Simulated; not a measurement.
# Sr3V2Cl2O5, a composed functional: a self-consistent calculation at fixed positions

Program: an electronic-structure code (development build), plane waves with its own PAW datasets. The cell is a known structure type with other elements put in, at an estimated volume. It was generated, and needn't be a real material.

## Input

Lengths are in Å, energies in eV and positions fractional. Keys for the starting density, mixing and convergence are left out.

```yaml
crystal:
  lattice:
    - [0.0, 3.96422595, 0.0]
    - [3.96422595, 0.0, 0.0]
    - [1.98211247, 1.98211247, -11.96005385]
  atoms:
    - { symbol: Sr, position: [0.5, 0.5, 0.0] }
    - { symbol: Sr, position: [0.343, 0.343, 0.314] }
    - { symbol: Sr, position: [0.657, 0.657, 0.686] }
    - { symbol: V, position: [0.0788, 0.0788, 0.8424] }
    - { symbol: V, position: [0.9212, 0.9212, 0.1576] }
    - { symbol: Cl, position: [0.205, 0.205, 0.59] }
    - { symbol: Cl, position: [0.795, 0.795, 0.41] }
    - { symbol: O, position: [0.0, 0.0, 0.0] }
    - { symbol: O, position: [0.59, 0.09, 0.82] }
    - { symbol: O, position: [0.09, 0.59, 0.82] }
    - { symbol: O, position: [0.41, 0.91, 0.18] }
    - { symbol: O, position: [0.91, 0.41, 0.18] }
kpoints:
  mp_grid: { grid: [5, 5, 2], shift: [0.0, 0.0, 0.0] }
magnetization:
  spin_polarized: false
scf:
  occupations: { method: fermi_dirac }
  lower_state_search: "off"
hamiltonian:
  pseudopotentials: { kind: paw }
  xc: { exchange: rpw86, correlation: pbe }
basis:
  ecutwfc: 420
```

## Result

- Free energy: -21688.4323 eV per cell, -1807.3694 eV per atom (its zero depends on the PAW datasets)
- Energy extrapolated to zero smearing: -21688.3254 eV per cell
- Valence electrons: 100
- k-points at the start of the run: 18
- Spin: not polarised

Electrons near each atom are the smooth valence density's integral over a sphere (radii in Å: Sr 1.40, V 1.40, Cl 1.28, O 0.95). The spheres may overlap, only waves up to 11 Å⁻¹ are summed, and the values aren't ionic charges.

| Atom | Electrons |
|---|---|
| Sr 1 | 8.00 |
| Sr 2 | 8.10 |
| Sr 3 | 8.10 |
| V 4 | 12.91 |
| V 5 | 12.91 |
| Cl 6 | 6.27 |
| Cl 7 | 6.27 |
| O 8 | 5.73 |
| O 9 | 5.71 |
| O 10 | 5.71 |
| O 11 | 5.71 |
| O 12 | 5.71 |

Long-wave Fourier components of the smooth valence density, as its integral over the cell times exp(-iG·r), in electrons:

| h k l | d, Å | Re | Im |
|---|---|---|---|
| 0 0 1 | 11.960 | 20.5 | 0.00 |
| 0 0 2 | 5.980 | -15.9 | 0.00 |
| 0 0 3 | 3.987 | -15.6 | 0.00 |
| 0 1 0 | 3.911 | 12.1 | 0.00 |
| 1 0 0 | 3.911 | 12.1 | 0.00 |
| 0 1 1 | 3.911 | 12.1 | 0.00 |
| 1 0 1 | 3.911 | 12.1 | 0.00 |
| 0 1 2 | 3.550 | 5.46 | 0.00 |
| 0 1 -1 | 3.550 | 5.46 | 0.00 |
| 1 0 2 | 3.550 | 5.46 | 0.00 |
| 1 0 -1 | 3.550 | 5.46 | 0.00 |
| 0 1 3 | 3.052 | -8.13 | 0.00 |
| 0 1 -2 | 3.052 | -8.13 | 0.00 |
| 1 0 3 | 3.052 | -8.13 | 0.00 |

This state isn't known to be the ground state.
